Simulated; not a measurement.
# Tl2Ti2O2, LDA with spin-orbit coupling: a self-consistent calculation at fixed positions

Program: an electronic-structure code (development build), plane waves with its own PAW datasets. The cell is a known structure type with other elements put in, at an estimated volume. It was generated, and needn't be a real material.

## Input

Lengths are in Å, energies in eV and positions fractional. Keys for the starting density, mixing and convergence are left out.

```yaml
crystal:
  lattice:
    - [0.0, 3.2458577, 0.0]
    - [5.76832181, -1.62292834, 0.0]
    - [1.60035774, 0.0, -5.40271687]
  atoms:
    - { symbol: Tl, position: [0.362, 0.724, 0.851] }
    - { symbol: Tl, position: [0.638, 0.276, 0.149] }
    - { symbol: Ti, position: [0.128, 0.256, 0.654], spin: 1, spin_axis: [0.28402, 0.0, -0.95882] }
    - { symbol: Ti, position: [0.872, 0.744, 0.346], spin: 1, spin_axis: [0.28402, 0.0, -0.95882] }
    - { symbol: O, position: [0.748, 0.496, 0.76] }
    - { symbol: O, position: [0.252, 0.504, 0.24] }
kpoints:
  mp_grid: { grid: [6, 3, 4], shift: [0.5, 0.0, 0.0] }
magnetization:
  noncollinear: true
  spin_orbit: true
scf:
  occupations: { method: cold, width: 0.0533 }
hamiltonian:
  pseudopotentials: { kind: paw_fr }
  xc: lda
basis:
  ecutwfc: 420
```

## Result

- Free energy: -28369.0837 eV per cell, -4728.1806 eV per atom (its zero depends on the PAW datasets)
- Energy extrapolated to zero smearing: -28369.0843 eV per cell
- Valence electrons: 62
- k-points at the start of the run: 36
- Spin: spinor wavefunctions
- Total spin moment of the cell: about (-1.8, -0.1, -1.0) μB

Electrons near each atom are the smooth valence density's integral over a sphere (radii in Å: Tl 1.40, Ti 1.40, O 0.95). The spheres may overlap, only waves up to 11 Å⁻¹ are summed, and the values aren't ionic charges. The spin moments are the program's own, under a smooth weight round each atom that overlaps its neighbours', so an atom can show some of a neighbour's spin and they needn't add up to the total.

| Atom | Electrons | Spin moment (x, y, z), μB |
|---|---|---|
| Tl 1 | 11.52 | -0.01, 0.00, -0.01 |
| Tl 2 | 11.52 | -0.01, 0.00, -0.01 |
| Ti 3 | 10.63 | -0.64, -0.02, -0.35 |
| Ti 4 | 10.63 | -0.64, -0.02, -0.35 |
| O 5 | 5.65 | -0.05, 0.00, -0.03 |
| O 6 | 5.65 | -0.05, 0.00, -0.03 |

Long-wave Fourier components of the smooth valence density, as its integral over the cell times exp(-iG·r), in electrons:

| h k l | d, Å | Re | Im |
|---|---|---|---|
| 0 1 0 | 5.531 | -15.0 | 0.00 |
| 0 0 1 | 5.403 | 1.70 | 0.00 |
| 0 1 1 | 4.567 | -1.77 | 0.00 |
| 0 1 -1 | 3.411 | -2.51 | 0.00 |
| 1 0 0 | 3.115 | 0.83 | 0.00 |
| 1 -1 0 | 3.115 | 0.83 | 0.00 |
| 0 2 1 | 2.806 | 2.93 | 0.00 |
| 1 0 1 | 2.797 | -2.71 | 0.00 |
| 1 -1 -1 | 2.797 | -2.71 | 0.00 |
| 0 2 0 | 2.765 | -17.2 | 0.00 |
| 0 1 2 | 2.756 | -15.4 | 0.00 |
| 0 0 2 | 2.701 | -16.5 | 0.00 |
| 1 0 -1 | 2.610 | -16.4 | 0.00 |
| 1 -1 1 | 2.610 | -16.4 | 0.00 |

This state isn't known to be the ground state.
